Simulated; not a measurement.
# YCo5, a composed functional +U: a self-consistent calculation at fixed positions

Program: an electronic-structure code (development build), plane waves with its own PAW datasets. The cell is a slab in vacuum. It was generated, and needn't be a real material.

## Input

Lengths are in Å, energies in eV and positions fractional. Keys for the starting density, mixing and convergence are left out.

```yaml
crystal:
  lattice:
    - [4.965215, 0.0, 0.0]
    - [2.201536, 4.319612, 0.0]
    - [0.0, 0.0, 19.45840233]
  atoms:
    - { symbol: "Y", position: [0.99878, 0.970333, 0.43682929] }
    - { symbol: Co, position: [0.48722, 0.475283, 0.55124927], spin: 3.0 }
    - { symbol: Co, position: [0.529714, 0.016212, 0.56317071], spin: 3.0 }
    - { symbol: Co, position: [0.955923, 0.530836, 0.54783361], spin: 3.0 }
    - { symbol: Co, position: [0.290008, 0.280805, 0.45743845], spin: 3.0 }
    - { symbol: Co, position: [0.698907, 0.609329, 0.43916324], spin: 3.0 }
kpoints:
  mp_grid: { grid: [4, 4, 1], shift: [0.0, 0.5, 0.0] }
magnetization:
  spin_polarized: true
scf:
  occupations: { method: cold, width: 0.0183 }
hamiltonian:
  pseudopotentials: { kind: paw }
  xc: { exchange: r2scan, correlation: pbesol }
  hubbard:
    projectors: all-electron-ortho-atomic
    sites: [{ species: Co, l: d, u_eff: 2.37 }]
efield:
  axis: 3
  dipole_correction: true
  amplitude: 0.231
basis:
  ecutwfc: 500
```

## Result

- Free energy: -29534.4926 eV per cell, -4922.4154 eV per atom (its zero depends on the PAW datasets)
- Energy extrapolated to zero smearing: -29534.4927 eV per cell
- Valence electrons: 96
- k-points at the start of the run: 8
- Spin: collinear
- Total spin moment of the cell: about 10.0 μB

Electrons near each atom are the smooth valence density's integral over a sphere (radii in Å: Y 1.40, Co 1.39). The spheres may overlap, only waves up to 11 Å⁻¹ are summed, and the values aren't ionic charges. The spin moments are the program's own, from other spheres that don't overlap.

| Atom | Electrons | Spin moment, μB |
|---|---|---|
| Y 1 | 8.88 | -0.10 |
| Co 2 | 16.57 | 1.91 |
| Co 3 | 16.46 | 1.96 |
| Co 4 | 16.51 | 1.98 |
| Co 5 | 16.57 | 1.91 |
| Co 6 | 16.39 | 1.94 |

Long-wave Fourier components of the smooth valence density, as its integral over the cell times exp(-iG·r), in electrons:

| h k l | d, Å | Re | Im |
|---|---|---|---|
| 0 0 1 | 19.458 | -89.4 | 1.92 |
| 0 0 2 | 9.729 | 71.3 | -3.92 |
| 0 0 3 | 6.486 | -45.6 | 5.82 |
| 0 0 4 | 4.865 | 17.2 | -7.24 |
| 1 0 0 | 4.424 | -15.8 | 5.26 |
| 0 1 0 | 4.320 | -21.2 | -4.67 |
| 1 0 1 | 4.314 | 14.1 | -10.3 |
| 1 0 -1 | 4.314 | 15.0 | 1.52 |
| 0 1 1 | 4.217 | 21.0 | 3.97 |
| 0 1 -1 | 4.217 | 19.8 | 5.63 |
| 1 1 0 | 4.182 | -25.5 | 0.37 |
| 1 1 1 | 4.089 | 18.9 | -2.75 |
| 1 1 -1 | 4.089 | 29.2 | 1.59 |
| 1 0 2 | 4.027 | -10.1 | 12.6 |

This state isn't known to be the ground state.
